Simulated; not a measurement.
# Zr4C2S2, a composed functional: a self-consistent calculation at fixed positions

Program: an electronic-structure code (development build), plane waves with its own PAW datasets. The cell is a slab in vacuum. It was generated, and needn't be a real material.

## Input

Lengths are in Å, energies in eV and positions fractional. Keys for the starting density, mixing and convergence are left out.

```yaml
crystal:
  lattice:
    - [12.502956, 0.0, 0.0]
    - [-0.003617, -3.514675, 0.0]
    - [0.0, 0.0, 19.23730027]
  atoms:
    - { symbol: Zr, position: [0.092342, 0.437876, 0.44917665] }
    - { symbol: Zr, position: [0.603484, 0.910473, 0.51172128] }
    - { symbol: Zr, position: [0.399381, 0.426245, 0.45610267] }
    - { symbol: Zr, position: [0.90586, 0.926462, 0.50450649] }
    - { symbol: C, position: [0.99869, 0.430294, 0.55815006] }
    - { symbol: C, position: [0.499235, 0.427611, 0.55533999] }
    - { symbol: S, position: [0.256159, 0.902008, 0.50887642] }
    - { symbol: S, position: [0.737932, 0.367355, 0.44184994] }
kpoints:
  mp_grid: { grid: [2, 5, 1], shift: [0.0, 0.0, 0.0] }
magnetization:
  spin_polarized: false
scf:
  occupations: { method: cold, width: 0.1761 }
  lower_state_search: "off"
hamiltonian:
  pseudopotentials: { kind: paw }
  xc: { exchange: pbe, correlation: lyp }
efield:
  axis: 3
  dipole_correction: true
basis:
  ecutwfc: 420
```

## Result

- Free energy: -19035.0721 eV per cell, -2379.3840 eV per atom (its zero depends on the PAW datasets)
- Energy extrapolated to zero smearing: -19035.0733 eV per cell
- Valence electrons: 68
- k-points at the start of the run: 6
- Spin: not polarised

Electrons near each atom are the smooth valence density's integral over a sphere (radii in Å: Zr 1.40, C 1.06, S 1.32). The spheres may overlap, only waves up to 11 Å⁻¹ are summed, and the values aren't ionic charges.

| Atom | Electrons |
|---|---|
| Zr 1 | 9.84 |
| Zr 2 | 9.89 |
| Zr 3 | 9.90 |
| Zr 4 | 9.89 |
| C 5 | 3.42 |
| C 6 | 3.48 |
| S 7 | 5.24 |
| S 8 | 5.25 |

Long-wave Fourier components of the smooth valence density, as the integral over the cell of the density times exp(-iG·r), in electrons:

| h k l | d, Å | Re | Im |
|---|---|---|---|
| 0 0 1 | 19.237 | -64.6 | -4.57 |
| 1 0 0 | 12.503 | 0.05 | 0.28 |
| 1 0 1 | 10.483 | -1.78 | -1.06 |
| 1 0 -1 | 10.483 | 1.88 | 0.25 |
| 0 0 2 | 9.619 | 55.4 | 8.00 |
| 1 0 2 | 7.624 | 3.14 | 1.95 |
| 1 0 -2 | 7.624 | -3.79 | -0.39 |
| 0 0 3 | 6.412 | -42.8 | -9.70 |
| 2 0 0 | 6.252 | 10.8 | -0.29 |
| 2 0 1 | 5.945 | -10.4 | 2.49 |
| 2 0 -1 | 5.945 | -9.99 | -2.24 |
| 1 0 3 | 5.706 | -4.12 | -2.85 |
| 1 0 -3 | 5.706 | 5.42 | 0.09 |
| 2 0 2 | 5.242 | 8.77 | -3.82 |

This state isn't known to be the ground state.
